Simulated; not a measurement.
# SiH4, BLYP: a self-consistent calculation at fixed positions

Program: an electronic-structure code (development build), plane waves with its own PAW datasets. The system is an isolated atom, molecule or cluster in a periodic box.

## Input

Lengths are in Å, energies in eV and positions fractional. Keys for the starting density, mixing and convergence are left out.

```yaml
crystal:
  lattice:
    - [9.749253, 0.0, 0.0]
    - [0.0, 9.75452, 0.0]
    - [0.0, 0.0, 9.879785]
  atoms:
    - { symbol: Si, position: [0.473950687, 0.467268939, 0.520549811] }
    - { symbol: H, position: [0.427313031, 0.445931401, 0.386440562] }
    - { symbol: H, position: [0.391614581, 0.417767701, 0.613559438] }
    - { symbol: H, position: [0.608385419, 0.39140312, 0.52192298] }
    - { symbol: H, position: [0.50677619, 0.60859688, 0.544459603] }
kpoints:
  mp_grid: { grid: [1, 1, 1], shift: [0.0, 0.0, 0.0] }
magnetization:
  spin_polarized: false
scf:
  occupations: { method: fermi_dirac, width: 0.0781 }
  lower_state_search: "off"
hamiltonian:
  pseudopotentials: { kind: paw }
  xc: blyp
basis:
  ecutwfc: 420
```

## Result

- Free energy: -703.0104 eV per cell, -140.6021 eV per atom (its zero depends on the PAW datasets)
- Energy extrapolated to zero smearing: -703.0104 eV per cell
- Valence electrons: 8
- k-points at the start of the run: 1
- Spin: not polarised

Electrons near each atom are the smooth valence density's integral over a sphere (radii in Å: Si 1.40, H 0.66). The spheres may overlap, only waves up to 11 Å⁻¹ are summed, and the values aren't ionic charges.

| Atom | Electrons |
|---|---|
| Si 1 | 4.30 |
| H 2 | 0.77 |
| H 3 | 0.84 |
| H 4 | 0.72 |
| H 5 | 0.76 |

Long-wave Fourier components of the smooth valence density, as its integral over the cell times exp(-iG·r), in electrons:

| h k l | d, Å | Re | Im |
|---|---|---|---|
| 0 0 1 | 9.880 | -6.86 | 0.84 |
| 0 1 0 | 9.755 | -6.69 | -1.53 |
| 1 0 0 | 9.749 | -6.81 | -0.92 |
| 0 1 1 | 6.941 | 5.82 | 0.61 |
| 0 1 -1 | 6.941 | 5.63 | 1.87 |
| 1 0 1 | 6.939 | 5.94 | -0.08 |
| 1 0 -1 | 6.939 | 5.78 | 1.26 |
| 1 1 0 | 6.896 | 5.54 | 2.02 |
| 1 -1 0 | 6.896 | 5.88 | -0.24 |
| 1 1 1 | 5.654 | -4.92 | -1.08 |
| 1 1 -1 | 5.654 | -4.77 | -1.93 |
| 1 -1 1 | 5.654 | -5.00 | 0.87 |
| 1 -1 -1 | 5.654 | -4.92 | -0.26 |
| 0 0 2 | 4.940 | 4.21 | -1.34 |

This state isn't known to be the ground state.
